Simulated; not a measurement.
# Y2Rh2Mn2Ti2As2, LDA +U: a self-consistent calculation at fixed positions

Program: an electronic-structure code (development build), plane waves with its own PAW datasets. The cell is a stack of two films. It was generated, and needn't be a real material.

## Input

Lengths are in Å, energies in eV and positions fractional. Keys for the starting density, mixing and convergence are left out.

```yaml
crystal:
  lattice:
    - [3.615504, -0.059638, 0.028201]
    - [-0.071485, 4.184033, 0.061837]
    - [0.097459, 0.178286, 12.396942]
  atoms:
    - { symbol: "Y", position: [0.644425, 0.210162, 0.105471] }
    - { symbol: "Y", position: [0.662625, 0.676711, 0.302653] }
    - { symbol: Rh, position: [0.176164, 0.738074, 0.117348], spin: 1.0 }
    - { symbol: Rh, position: [0.181395, 0.230062, 0.31869], spin: 1.0 }
    - { symbol: Mn, position: [0.075113, 0.866925, 0.884396], spin: 4.5 }
    - { symbol: Mn, position: [0.076529, 0.909138, 0.517338], spin: 4.5 }
    - { symbol: Ti, position: [0.09481, 0.39043, 0.704207], spin: 1.0 }
    - { symbol: Ti, position: [0.59205, 0.883092, 0.712277], spin: 1.0 }
    - { symbol: As, position: [0.598103, 0.403064, 0.566998] }
    - { symbol: As, position: [0.55342, 0.415242, 0.842523] }
kpoints:
  mp_grid: { grid: [5, 4, 2], shift: [0.0, 0.0, 0.0] }
magnetization:
  spin_polarized: true
scf:
  occupations: { method: fermi_dirac }
hamiltonian:
  pseudopotentials: { kind: paw }
  xc: lda
  hubbard:
    projectors: all-electron-ortho-atomic
    sites:
      - { species: Mn, l: d, u_eff: 5.73 }
      - { species: Ti, l: d, u_eff: 6.08 }
basis:
  ecutwfc: 420
```

## Result

- Free energy: -42166.8337 eV per cell, -4216.6834 eV per atom (its zero depends on the PAW datasets)
- Energy extrapolated to zero smearing: -42166.7834 eV per cell
- Valence electrons: 140
- k-points at the start of the run: 22
- Spin: collinear
- Total spin moment of the cell: about 9.3 μB

Electrons near each atom are the smooth valence density's integral over a sphere (radii in Å: Y 1.40, Rh 1.40, Mn 1.40, Ti 1.40, As 1.40). The spheres may overlap, only waves up to 11 Å⁻¹ are summed, and the values aren't ionic charges. The spin moments are the program's own, from other spheres that don't overlap.

| Atom | Electrons | Spin moment, μB |
|---|---|---|
| Y 1 | 9.07 | 0.00 |
| Y 2 | 9.17 | 0.01 |
| Rh 3 | 16.37 | 0.02 |
| Rh 4 | 16.34 | 0.01 |
| Mn 5 | 13.98 | 4.40 |
| Mn 6 | 13.92 | 4.48 |
| Ti 7 | 11.37 | 1.23 |
| Ti 8 | 11.12 | -1.34 |
| As 9 | 14.41 | -0.04 |
| As 10 | 14.50 | -0.04 |

Long-wave Fourier components of the smooth valence density, as its integral over the cell times exp(-iG·r), in electrons:

| h k l | d, Å | Re | Im |
|---|---|---|---|
| 0 0 1 | 12.392 | -4.74 | 9.38 |
| 0 0 2 | 6.196 | -13.0 | -4.43 |
| 0 1 0 | 4.181 | -3.12 | 2.32 |
| 0 0 3 | 4.131 | -13.0 | 4.87 |
| 0 1 1 | 3.998 | 0.22 | 5.79 |
| 0 1 -1 | 3.926 | 1.04 | 16.3 |
| 1 0 0 | 3.614 | 3.78 | -12.2 |
| 0 1 2 | 3.514 | 14.2 | 10.4 |
| 1 0 1 | 3.485 | -11.1 | -11.2 |
| 1 0 -1 | 3.454 | 10.5 | 4.10 |
| 0 1 -2 | 3.419 | 3.94 | 4.48 |
| 1 0 2 | 3.144 | 11.4 | 4.36 |
| 1 0 -2 | 3.099 | 4.01 | -3.96 |
| 0 0 4 | 3.098 | -17.4 | -27.7 |

This state isn't known to be the ground state.
